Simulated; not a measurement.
# U2Sb2Te2, PBE with spin-orbit coupling: a self-consistent calculation at fixed positions

Program: an electronic-structure code (development build), plane waves with its own PAW datasets. The cell is a known structure type with other elements put in, at an estimated volume. It was generated, and needn't be a real material.

## Input

Lengths are in Å, energies in eV and positions fractional. Keys for the starting density, mixing and convergence are left out.

```yaml
crystal:
  lattice:
    - [0.0, 4.349981, 0.0]
    - [4.349981, 0.0, 0.0]
    - [2.174991, 2.174991, -9.324098]
  atoms:
    - { symbol: U, position: [0.123, 0.123, 0.754], spin: 2, spin_axis: [0.0, 1.0, 0.0] }
    - { symbol: U, position: [0.877, 0.877, 0.246], spin: 2, spin_axis: [0.0, 1.0, 0.0] }
    - { symbol: Sb, position: [0.5, 0.0, 0.0] }
    - { symbol: Sb, position: [0.0, 0.5, 0.0] }
    - { symbol: Te, position: [0.3123, 0.3123, 0.3754] }
    - { symbol: Te, position: [0.6877, 0.6877, 0.6246] }
kpoints:
  mp_grid: { grid: [4, 4, 2], shift: [0.0, 0.0, 0.0] }
magnetization:
  noncollinear: true
  spin_orbit: true
scf:
  occupations: { method: fermi_dirac }
hamiltonian:
  pseudopotentials: { kind: paw_fr }
  xc: pbe
basis:
  ecutwfc: 420
```

## Result

- Free energy: -55293.4787 eV per cell, -9215.5798 eV per atom (its zero depends on the PAW datasets)
- Energy extrapolated to zero smearing: -55293.3485 eV per cell
- Valence electrons: 90
- k-points at the start of the run: 20
- Spin: spinor wavefunctions
- Total spin moment of the cell: about (0.1, 2.2, -2.5) μB

Electrons near each atom are the smooth valence density's integral over a sphere (radii in Å: U 1.40, Sb 1.40, Te 1.40). The spheres may overlap, only waves up to 11 Å⁻¹ are summed, and the values aren't ionic charges. The spin moments are the program's own, under a smooth weight round each atom that overlaps its neighbours', so an atom can show some of a neighbour's spin and they needn't add up to the total.

| Atom | Electrons | Spin moment (x, y, z), μB |
|---|---|---|
| U 1 | 10.82 | 0.03, 0.86, -1.00 |
| U 2 | 10.82 | 0.03, 0.86, -1.00 |
| Sb 3 | 13.25 | 0.00, -0.01, 0.01 |
| Sb 4 | 13.25 | 0.00, -0.01, 0.01 |
| Te 5 | 14.13 | 0.00, -0.02, 0.02 |
| Te 6 | 14.13 | 0.00, -0.02, 0.02 |

Long-wave Fourier components of the smooth valence density, as the integral over the cell of the density times exp(-iG·r), in electrons:

| h k l | d, Å | Re | Im |
|---|---|---|---|
| 0 0 1 | 9.324 | 7.44 | 0.00 |
| 0 0 2 | 4.662 | 5.26 | 0.00 |
| 0 1 0 | 4.236 | 2.92 | 0.00 |
| 0 1 1 | 4.236 | 2.92 | 0.00 |
| 1 0 0 | 4.236 | 2.92 | 0.00 |
| 1 0 1 | 4.236 | 2.91 | 0.00 |
| 0 1 2 | 3.564 | 10.5 | 0.00 |
| 1 0 2 | 3.564 | 10.5 | 0.00 |
| 0 1 -1 | 3.564 | 10.5 | 0.00 |
| 1 0 -1 | 3.564 | 10.5 | 0.00 |
| 0 0 3 | 3.108 | 30.6 | 0.00 |
| 1 -1 0 | 3.076 | 12.4 | 0.00 |
| 1 1 1 | 3.076 | 12.4 | 0.00 |
| 1 -1 1 | 2.921 | -30.1 | 0.00 |

This state isn't known to be the ground state. An open f shell has many self-consistent states, and a run often ends in a higher one.
